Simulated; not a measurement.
# PrO3Ba, r2SCAN +U with spin-orbit coupling: a self-consistent calculation at fixed positions

Program: an electronic-structure code (development build), plane waves with its own PAW datasets. The cell is a known structure type with other elements put in, at an estimated volume. It was generated, and needn't be a real material.

## Input

Lengths are in Å, energies in eV and positions fractional. Keys for the starting density, mixing and convergence are left out.

```yaml
crystal:
  lattice:
    - [4.42982692, 0.0, 0.0]
    - [0.0, 4.42982692, 0.0]
    - [0.0, 0.0, 4.42982692]
  atoms:
    - { symbol: Pr, position: [0.0, 0.0, 0.0] }
    - { symbol: O, position: [0.5, 0.0, 0.0] }
    - { symbol: O, position: [0.0, 0.5, 0.0] }
    - { symbol: O, position: [0.0, 0.0, 0.5] }
    - { symbol: Ba, position: [0.5, 0.5, 0.5] }
kpoints:
  mp_grid: { grid: [4, 4, 4], shift: [0.0, 0.0, 0.0] }
magnetization:
  noncollinear: true
  spin_orbit: true
scf:
  occupations: { method: fermi_dirac }
hamiltonian:
  pseudopotentials: { kind: paw_fr }
  xc: r2scan
  hubbard:
    projectors: all-electron-ortho-atomic
    sites: [{ species: Pr, l: f, u_eff: 7.43 }]
basis:
  ecutwfc: 500
```

## Result

- Free energy: -14593.8537 eV per cell, -2918.7707 eV per atom (its zero depends on the PAW datasets)
- Energy extrapolated to zero smearing: -14593.8336 eV per cell
- Valence electrons: 41
- k-points at the start of the run: 36 (the crystal's symmetry wasn't imposed)
- Spin: spinor wavefunctions, with every site's spin moment under 0.01 μB

Electrons near each atom are the smooth valence density's integral over a sphere (radii in Å: Pr 1.40, O 0.95, Ba 1.40). The spheres may overlap, only waves up to 11 Å⁻¹ are summed, and the values aren't ionic charges.

| Atom | Electrons |
|---|---|
| Pr 1 | 10.68 |
| O 2 | 5.69 |
| O 3 | 5.69 |
| O 4 | 5.69 |
| Ba 5 | 7.28 |

Eigenvalues of the Hubbard occupation matrices (spin and orbital together):

- Pr 1 4f: 0.00 0.00 0.02 0.02 0.02 0.02 0.02 0.02 0.05 0.05 0.05 0.05 0.82 0.82

Long-wave Fourier components of the smooth valence density, as the integral over the cell of the density times exp(-iG·r), in electrons:

| h k l | d, Å | Re | Im |
|---|---|---|---|
| 0 0 1 | 4.430 | 8.07 | 0.00 |
| 0 1 0 | 4.430 | 8.07 | 0.00 |
| 1 0 0 | 4.430 | 8.07 | 0.00 |
| 0 1 1 | 3.132 | 4.84 | 0.00 |
| 0 1 -1 | 3.132 | 4.80 | 0.00 |
| 1 0 1 | 3.132 | 4.84 | 0.00 |
| 1 0 -1 | 3.132 | 4.80 | 0.00 |
| 1 1 0 | 3.132 | 4.80 | 0.00 |
| 1 -1 0 | 3.132 | 4.84 | 0.00 |
| 1 1 1 | 2.558 | -10.3 | 0.00 |
| 1 1 -1 | 2.558 | -10.3 | 0.00 |
| 1 -1 1 | 2.558 | -10.3 | 0.00 |
| 1 -1 -1 | 2.558 | -10.3 | 0.00 |
| 0 0 2 | 2.215 | 15.1 | 0.00 |

A later search on this cell and these settings reached a state 312 meV per atom lower, so the state above isn't the ground state. An open f shell has many self-consistent states, and a run often ends in a higher one.
